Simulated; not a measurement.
# CoCrPdFe, PBE: a self-consistent calculation at fixed positions

Program: an electronic-structure code (development build), plane waves with its own PAW datasets. The cell is a known structure type with other elements put in, at an estimated volume. It was generated, and needn't be a real material.

## Input

Lengths are in Å, energies in eV and positions fractional. Keys for the starting density, mixing and convergence are left out.

```yaml
crystal:
  lattice:
    - [3.72527441, 0.0, 0.0]
    - [0.0, 3.72527441, 0.0]
    - [0.0, 0.0, 3.72527441]
  atoms:
    - { symbol: Co, position: [0.0, 0.0, 0.0], spin: 1.78, spin_axis: [0.0, 0.0, 1.0] }
    - { symbol: Cr, position: [0.0, 0.5, 0.5], spin: 1.78, spin_axis: [1.0, 0.0, 0.0] }
    - { symbol: Pd, position: [0.5, 0.0, 0.5] }
    - { symbol: Fe, position: [0.5, 0.5, 0.0], spin: 2.38, spin_axis: [0.0, 0.0, -1.0] }
kpoints:
  mp_grid: { grid: [5, 5, 5], shift: [0.0, 0.0, 0.0] }
magnetization:
  noncollinear: true
  spin_orbit: false
scf:
  occupations: { method: fermi_dirac }
hamiltonian:
  pseudopotentials: { kind: paw }
  xc: pbe
basis:
  ecutwfc: 420
```

## Result

The moments were held by a constraint that the input above leaves out: spin_locking {"lock_directions": true}.

- Free energy: -19956.7087 eV per cell, -4989.1772 eV per atom (its zero depends on the PAW datasets)
- Energy extrapolated to zero smearing: -19956.6298 eV per cell
- Valence electrons: 65
- k-points at the start of the run: 27
- Spin: spinor wavefunctions
- Total spin moment of the cell: about (2.2, 0.0, -2.6) μB

Electrons near each atom are the smooth valence density's integral over a sphere (radii in Å: Co 1.39, Cr 1.40, Pd 1.40, Fe 1.40). The spheres may overlap, only waves up to 11 Å⁻¹ are summed, and the values aren't ionic charges. The spin moments are the program's own, under a smooth weight round each atom that overlaps its neighbours', so an atom can show some of a neighbour's spin and they needn't add up to the total.

| Atom | Electrons | Spin moment (x, y, z), μB |
|---|---|---|
| Co 1 | 16.82 | 0.03, 0.00, -0.01 |
| Cr 2 | 13.45 | 1.94, 0.00, -0.01 |
| Pd 3 | 17.55 | 0.04, 0.00, -0.10 |
| Fe 4 | 15.70 | 0.03, 0.00, -2.42 |

Long-wave Fourier components of the smooth valence density, as its integral over the cell times exp(-iG·r), in electrons:

| h k l | d, Å | Re | Im |
|---|---|---|---|
| 0 0 1 | 3.725 | 2.53 | 0.00 |
| 0 1 0 | 3.725 | 3.98 | 0.00 |
| 1 0 0 | 3.725 | -1.61 | 0.00 |
| 0 1 1 | 2.634 | -0.64 | 0.00 |
| 0 1 -1 | 2.634 | -0.64 | 0.00 |
| 1 0 1 | 2.634 | 3.05 | 0.00 |
| 1 0 -1 | 2.634 | 3.05 | 0.00 |
| 1 1 0 | 2.634 | 3.34 | 0.00 |
| 1 -1 0 | 2.634 | 3.34 | 0.00 |
| 1 1 1 | 2.151 | 34.3 | 0.00 |
| 1 1 -1 | 2.151 | 34.3 | 0.00 |
| 1 -1 1 | 2.151 | 34.3 | 0.00 |
| 1 -1 -1 | 2.151 | 34.3 | 0.00 |
| 0 0 2 | 1.863 | 29.3 | 0.00 |
